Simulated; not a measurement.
# Cl6HfSe4, PBE: a self-consistent calculation at fixed positions

Program: an electronic-structure code (development build), plane waves with its own PAW datasets. The cell is a known structure type with other elements put in, then strained and with its atoms displaced. It was generated, and needn't be a real material.

## Input

Lengths are in Å, energies in eV and positions fractional. Keys for the starting density, mixing and convergence are left out.

```yaml
crystal:
  lattice:
    - [6.481342, 0.064164, 0.160625]
    - [0.663612, 6.691921, 0.055759]
    - [2.05411, 2.039185, 7.428743]
  atoms:
    - { symbol: Cl, position: [0.10762, 0.654273, 0.122707] }
    - { symbol: Cl, position: [0.856133, 0.368365, 0.892498] }
    - { symbol: Hf, position: [0.994402, 0.983152, 0.001402] }
    - { symbol: Cl, position: [0.21182, 0.023779, 0.70011] }
    - { symbol: Cl, position: [0.78952, 0.974665, 0.300373] }
    - { symbol: Cl, position: [0.272984, 0.125028, 0.086725] }
    - { symbol: Cl, position: [0.719502, 0.873879, 0.914737] }
    - { symbol: Se, position: [0.4988, 0.403617, 0.292144] }
    - { symbol: Se, position: [0.493621, 0.599785, 0.722714] }
    - { symbol: Se, position: [0.277507, 0.692444, 0.445688] }
    - { symbol: Se, position: [0.726438, 0.31821, 0.536963] }
kpoints:
  mp_grid: { grid: [3, 3, 3], shift: [0.0, 0.5, 0.5] }
magnetization:
  spin_polarized: false
scf:
  occupations: { method: fermi_dirac }
  lower_state_search: "off"
hamiltonian:
  pseudopotentials: { kind: paw }
  xc: pbe
basis:
  ecutwfc: 420
```

## Result

- Free energy: -44081.6519 eV per cell, -4007.4229 eV per atom (its zero depends on the PAW datasets)
- Energy extrapolated to zero smearing: -44081.6127 eV per cell
- Valence electrons: 132
- k-points at the start of the run: 14
- Spin: not polarised

Electrons near each atom are the smooth valence density's integral over a sphere (radii in Å: Cl 1.28, Hf 1.40, Se 1.40). The spheres may overlap, only waves up to 11 Å⁻¹ are summed, and the values aren't ionic charges.

| Atom | Electrons |
|---|---|
| Cl 1 | 6.29 |
| Cl 2 | 6.15 |
| Hf 3 | 24.19 |
| Cl 4 | 6.24 |
| Cl 5 | 6.25 |
| Cl 6 | 6.20 |
| Cl 7 | 6.26 |
| Se 8 | 14.52 |
| Se 9 | 14.42 |
| Se 10 | 14.49 |
| Se 11 | 14.49 |

Long-wave Fourier components of the smooth valence density, as its integral over the cell times exp(-iG·r), in electrons:

| h k l | d, Å | Re | Im |
|---|---|---|---|
| 0 0 1 | 7.364 | 5.55 | -1.92 |
| 0 1 0 | 6.438 | 1.60 | 3.67 |
| 1 0 0 | 6.215 | -0.78 | 1.11 |
| 0 1 1 | 5.661 | 30.9 | 3.00 |
| 1 0 1 | 5.524 | 28.4 | 0.15 |
| 1 1 1 | 4.765 | 15.0 | 1.99 |
| 1 1 0 | 4.539 | 61.3 | 1.92 |
| 1 -1 0 | 4.407 | 19.7 | -3.05 |
| 0 1 -1 | 4.306 | 37.7 | 3.10 |
| 1 0 -1 | 4.230 | 40.2 | 2.25 |
| 1 -1 1 | 3.787 | 24.9 | -0.73 |
| 1 -1 -1 | 3.776 | 38.7 | -2.13 |
| 0 0 2 | 3.682 | 15.9 | 3.73 |
| 0 1 2 | 3.647 | 18.5 | -3.27 |

This state isn't known to be the ground state.
